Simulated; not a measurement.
# Fe2O4Ag2, r2SCAN: a self-consistent calculation at fixed positions

Program: an electronic-structure code (development build), plane waves with its own PAW datasets. The cell matches entry 2105341 of the Crystallography Open Database, at 1.032 times its volume per atom.

## Input

Lengths are in Å, energies in eV and positions fractional. Keys for the starting density, mixing and convergence are left out.

```yaml
crystal:
  lattice:
    - [3.07093109, 0.0, 0.0]
    - [-1.53546555, 2.65950312, 0.0]
    - [0.0, 0.0, 12.52523556]
  atoms:
    - { symbol: Fe, position: [0.0, 0.0, 0.0], spin: 4.0 }
    - { symbol: Fe, position: [0.0, 0.0, 0.5], spin: -4.0 }
    - { symbol: O, position: [0.3333, 0.6667, 0.0833], spin: 0.0 }
    - { symbol: O, position: [0.6666, 0.3333, 0.5833], spin: 0.0 }
    - { symbol: O, position: [0.3333, 0.6667, 0.4167], spin: 0.0 }
    - { symbol: O, position: [0.6667, 0.3334, 0.9167], spin: 0.0 }
    - { symbol: Ag, position: [0.3333, 0.6667, 0.25], spin: 0.0 }
    - { symbol: Ag, position: [0.6666, 0.3333, 0.75], spin: 0.0 }
kpoints:
  mp_grid: { grid: [7, 7, 2], shift: [0.0, 0.0, 0.0] }
magnetization:
  spin_polarized: true
scf:
  occupations: { method: fermi_dirac }
hamiltonian:
  pseudopotentials: { kind: paw }
  xc: r2scan
basis:
  ecutwfc: 500
```

## Result

- Free energy: -26452.4239 eV per cell, -3306.5530 eV per atom (its zero depends on the PAW datasets)
- Energy extrapolated to zero smearing: -26452.4218 eV per cell
- Valence electrons: 94
- k-points at the start of the run: 50
- Spin: collinear
- Total spin moment of the cell: about 0.0 μB

Electrons near each atom are the smooth valence density's integral over a sphere (radii in Å: Fe 1.40, O 0.95, Ag 1.40). The spheres may overlap, only waves up to 11 Å⁻¹ are summed, and the values aren't ionic charges. The spin moments are the program's own, from other spheres that don't overlap.

| Atom | Electrons | Spin moment, μB |
|---|---|---|
| Fe 1 | 15.55 | 3.95 |
| Fe 2 | 15.55 | -3.95 |
| O 3 | 5.72 | 0.32 |
| O 4 | 5.72 | -0.32 |
| O 5 | 5.72 | -0.32 |
| O 6 | 5.72 | 0.32 |
| Ag 7 | 18.10 | 0.00 |
| Ag 8 | 18.10 | 0.00 |

Long-wave Fourier components of the smooth valence density, as its integral over the cell times exp(-iG·r), in electrons:

| h k l | d, Å | Re | Im |
|---|---|---|---|
| 0 0 2 | 6.263 | 6.00 | 0.00 |
| 0 0 4 | 3.131 | 39.7 | 0.00 |
| 1 -1 0 | 2.659 | 1.07 | -0.01 |
| 1 0 0 | 2.659 | 1.07 | 0.00 |
| 0 1 0 | 2.659 | 1.08 | 0.00 |
| 1 -1 1 | 2.602 | 26.4 | 0.01 |
| 1 -1 -1 | 2.602 | -26.4 | -0.01 |
| 1 0 1 | 2.602 | -26.4 | -0.01 |
| 1 0 -1 | 2.602 | 26.4 | 0.01 |
| 0 1 1 | 2.602 | 26.4 | 0.00 |
| 0 1 -1 | 2.602 | -26.4 | 0.00 |
| 1 -1 2 | 2.448 | 26.5 | 0.00 |
| 1 -1 -2 | 2.448 | 26.5 | 0.00 |
| 1 0 2 | 2.448 | 26.5 | 0.00 |

This state isn't known to be the ground state.
